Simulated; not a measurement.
# HgAg2Rb4, r2SCAN: a self-consistent calculation at fixed positions

Program: an electronic-structure code (development build), plane waves with its own PAW datasets. The cell is a known structure type with other elements put in, at an estimated volume. It was generated, and needn't be a real material.

## Input

Lengths are in Å, energies in eV and positions fractional. Keys for the starting density, mixing and convergence are left out.

```yaml
crystal:
  lattice:
    - [0.0, 6.300999, 0.0]
    - [6.300999, 0.0, 0.0]
    - [3.1505, 3.1505, -6.300501]
  atoms:
    - { symbol: Hg, position: [0.0, 0.0, 0.0] }
    - { symbol: Ag, position: [0.5, 0.5, 0.0] }
    - { symbol: Rb, position: [0.37, 0.39, 0.74] }
    - { symbol: Rb, position: [0.61, 0.11, 0.26] }
    - { symbol: Rb, position: [0.89, 0.87, 0.74] }
    - { symbol: Rb, position: [0.13, 0.63, 0.26] }
    - { symbol: Ag, position: [0.75, 0.25, 0.5] }
kpoints:
  mp_grid: { grid: [3, 3, 3], shift: [0.0, 0.0, 0.5] }
magnetization:
  spin_polarized: false
scf:
  occupations: { method: fermi_dirac, width: 0.0569 }
  lower_state_search: "off"
hamiltonian:
  pseudopotentials: { kind: paw }
  xc: r2scan
basis:
  ecutwfc: 500
```

## Result

- Free energy: -42140.3855 eV per cell, -6020.0551 eV per atom (its zero depends on the PAW datasets)
- Energy extrapolated to zero smearing: -42140.3677 eV per cell
- Valence electrons: 94
- k-points at the start of the run: 6
- Spin: not polarised

Electrons near each atom are the smooth valence density's integral over a sphere (radii in Å: Hg 1.40, Ag 1.40, Rb 1.40). The spheres may overlap, only waves up to 11 Å⁻¹ are summed, and the values aren't ionic charges.

| Atom | Electrons |
|---|---|
| Hg 1 | 18.78 |
| Ag 2 | 18.19 |
| Rb 3 | 7.61 |
| Rb 4 | 7.61 |
| Rb 5 | 7.61 |
| Rb 6 | 7.61 |
| Ag 7 | 18.19 |

Long-wave Fourier components of the smooth valence density, as its integral over the cell times exp(-iG·r), in electrons:

| h k l | d, Å | Re | Im |
|---|---|---|---|
| 0 0 1 | 6.301 | 16.1 | 0.00 |
| 0 1 0 | 5.636 | 0.45 | -15.7 |
| 0 1 1 | 5.636 | 0.45 | 15.7 |
| 1 0 0 | 5.636 | 0.45 | 15.7 |
| 1 0 1 | 5.636 | 0.45 | -15.7 |
| 1 1 1 | 4.455 | 15.9 | 0.00 |
| 1 -1 0 | 4.455 | 15.9 | 0.00 |
| 1 1 2 | 3.638 | 43.1 | -20.2 |
| 1 1 0 | 3.638 | 43.1 | 20.2 |
| 1 -1 1 | 3.638 | 43.1 | 20.2 |
| 1 -1 -1 | 3.638 | 43.1 | -20.2 |
| 0 1 2 | 3.495 | 0.02 | -14.9 |
| 0 1 -1 | 3.495 | 0.02 | 14.9 |
| 1 0 2 | 3.495 | 0.02 | 14.9 |

This state isn't known to be the ground state.
